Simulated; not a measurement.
# Ga4Cl4Te4, r2SCAN: a self-consistent calculation at fixed positions

Program: an electronic-structure code (development build), plane waves with its own PAW datasets. The cell is strained, with displaced atoms. It was generated, and needn't be a real material.

## Input

Lengths are in Å, energies in eV and positions fractional. Keys for the starting density, mixing and convergence are left out.

```yaml
crystal:
  lattice:
    - [5.691676, 0.098573, -0.051783]
    - [0.243671, 13.909015, -0.191244]
    - [-0.036121, -0.053965, 4.102686]
  atoms:
    - { symbol: Ga, position: [0.020753, 0.323051, 0.037276] }
    - { symbol: Ga, position: [0.988761, 0.68261, 0.021278] }
    - { symbol: Ga, position: [0.508353, 0.190462, 0.475018] }
    - { symbol: Ga, position: [0.461924, 0.824196, 0.488665] }
    - { symbol: Cl, position: [0.277359, 0.427457, 0.995739] }
    - { symbol: Cl, position: [0.743426, 0.569602, 0.009526] }
    - { symbol: Cl, position: [0.766375, 0.075841, 0.517586] }
    - { symbol: Cl, position: [0.250635, 0.92966, 0.493103] }
    - { symbol: Te, position: [0.230259, 0.156164, 0.021704] }
    - { symbol: Te, position: [0.75531, 0.840418, 0.997712] }
    - { symbol: Te, position: [0.745238, 0.355222, 0.511319] }
    - { symbol: Te, position: [0.255566, 0.667074, 0.52285] }
kpoints:
  mp_grid: { grid: [3, 2, 5], shift: [0.5, 0.0, 0.0] }
magnetization:
  spin_polarized: false
scf:
  occupations: { method: fermi_dirac }
  lower_state_search: "off"
hamiltonian:
  pseudopotentials: { kind: paw }
  xc: r2scan
basis:
  ecutwfc: 500
```

## Result

- Free energy: -47483.0173 eV per cell, -3956.9181 eV per atom (its zero depends on the PAW datasets)
- Energy extrapolated to zero smearing: -47483.0173 eV per cell
- Valence electrons: 144
- k-points at the start of the run: 16
- Spin: not polarised

Electrons near each atom are the smooth valence density's integral over a sphere (radii in Å: Ga 1.40, Cl 1.28, Te 1.40). The spheres may overlap, only waves up to 11 Å⁻¹ are summed, and the values aren't ionic charges.

| Atom | Electrons |
|---|---|
| Ga 1 | 12.31 |
| Ga 2 | 12.34 |
| Ga 3 | 12.20 |
| Ga 4 | 12.78 |
| Cl 5 | 6.30 |
| Cl 6 | 6.28 |
| Cl 7 | 6.28 |
| Cl 8 | 6.53 |
| Te 9 | 14.20 |
| Te 10 | 14.23 |
| Te 11 | 14.18 |
| Te 12 | 14.29 |

Long-wave Fourier components of the smooth valence density, as its integral over the cell times exp(-iG·r), in electrons:

| h k l | d, Å | Re | Im |
|---|---|---|---|
| 0 1 0 | 13.899 | -0.86 | 0.78 |
| 0 2 0 | 6.950 | -37.6 | 3.12 |
| 1 0 0 | 5.688 | 0.79 | -2.54 |
| 1 1 0 | 5.329 | -14.5 | -2.66 |
| 1 -1 0 | 5.202 | -16.1 | -2.40 |
| 0 3 0 | 4.633 | -0.57 | -4.32 |
| 1 2 0 | 4.478 | -24.8 | 1.38 |
| 1 -2 0 | 4.329 | 23.8 | 6.52 |
| 0 0 1 | 4.101 | -0.16 | -4.92 |
| 0 1 -1 | 3.962 | -5.09 | 1.03 |
| 0 1 1 | 3.905 | -11.9 | -0.91 |
| 1 3 0 | 3.655 | 36.0 | -4.17 |
| 0 2 -1 | 3.574 | 0.61 | -5.35 |
| 1 -3 0 | 3.533 | 34.2 | 3.13 |

This state isn't known to be the ground state.
